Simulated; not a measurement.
# O2SSm2, PBE: a self-consistent calculation at fixed positions

Program: an electronic-structure code (development build), plane waves with its own PAW datasets. The cell is a known structure type with other elements put in, then strained and with its atoms displaced. It was generated, and needn't be a real material.

## Input

Lengths are in Å, energies in eV and positions fractional. Keys for the starting density, mixing and convergence are left out.

```yaml
crystal:
  lattice:
    - [3.834704, -0.00541, -0.025505]
    - [-1.922037, 3.354185, 0.012425]
    - [-0.045017, -0.000667, 6.865796]
  atoms:
    - { symbol: O, position: [0.35289, 0.700508, 0.623093] }
    - { symbol: O, position: [0.685388, 0.325608, 0.375324] }
    - { symbol: S, position: [0.01419, 0.022178, 0.013904] }
    - { symbol: Sm, position: [0.364281, 0.679679, 0.299292] }
    - { symbol: Sm, position: [0.666989, 0.329025, 0.727671] }
kpoints:
  mp_grid: { grid: [5, 5, 3], shift: [0.5, 0.0, 0.0] }
magnetization:
  spin_polarized: false
scf:
  occupations: { method: fermi_dirac }
  lower_state_search: "off"
hamiltonian:
  pseudopotentials: { kind: paw }
  xc: pbe
basis:
  ecutwfc: 420
```

## Result

- Free energy: -18526.8666 eV per cell, -3705.3733 eV per atom (its zero depends on the PAW datasets)
- Energy extrapolated to zero smearing: -18526.1635 eV per cell
- Valence electrons: 50
- k-points at the start of the run: 38
- Spin: not polarised

Electrons near each atom are the smooth valence density's integral over a sphere (radii in Å: O 0.95, S 1.32, Sm 1.40). The spheres may overlap, only waves up to 11 Å⁻¹ are summed, and the values aren't ionic charges.

| Atom | Electrons |
|---|---|
| O 1 | 5.70 |
| O 2 | 5.68 |
| S 3 | 5.35 |
| Sm 4 | 13.82 |
| Sm 5 | 13.73 |

Long-wave Fourier components of the smooth valence density, as the integral over the cell of the density times exp(-iG·r), in electrons:

| h k l | d, Å | Re | Im |
|---|---|---|---|
| 0 0 1 | 6.865 | -9.08 | 0.01 |
| 0 0 2 | 3.433 | -13.9 | 2.40 |
| 0 1 0 | 3.352 | -9.24 | 0.10 |
| 1 -1 0 | 3.332 | -11.5 | 1.01 |
| 1 0 0 | 3.324 | -12.7 | 1.40 |
| 0 1 -1 | 3.012 | -2.24 | -1.64 |
| 0 1 1 | 3.011 | 16.0 | -2.23 |
| 1 -1 -1 | 3.011 | -1.51 | -0.19 |
| 1 0 -1 | 3.006 | 16.5 | 0.05 |
| 1 -1 1 | 2.985 | 18.0 | -2.64 |
| 1 0 1 | 2.978 | 0.07 | 0.60 |
| 1 -1 -2 | 2.405 | 6.25 | 1.71 |
| 1 0 -2 | 2.402 | 10.3 | -0.57 |
| 0 1 -2 | 2.398 | 5.17 | 2.21 |

This state isn't known to be the ground state. Spin polarisation was switched off, and a magnetic state may lie much lower.
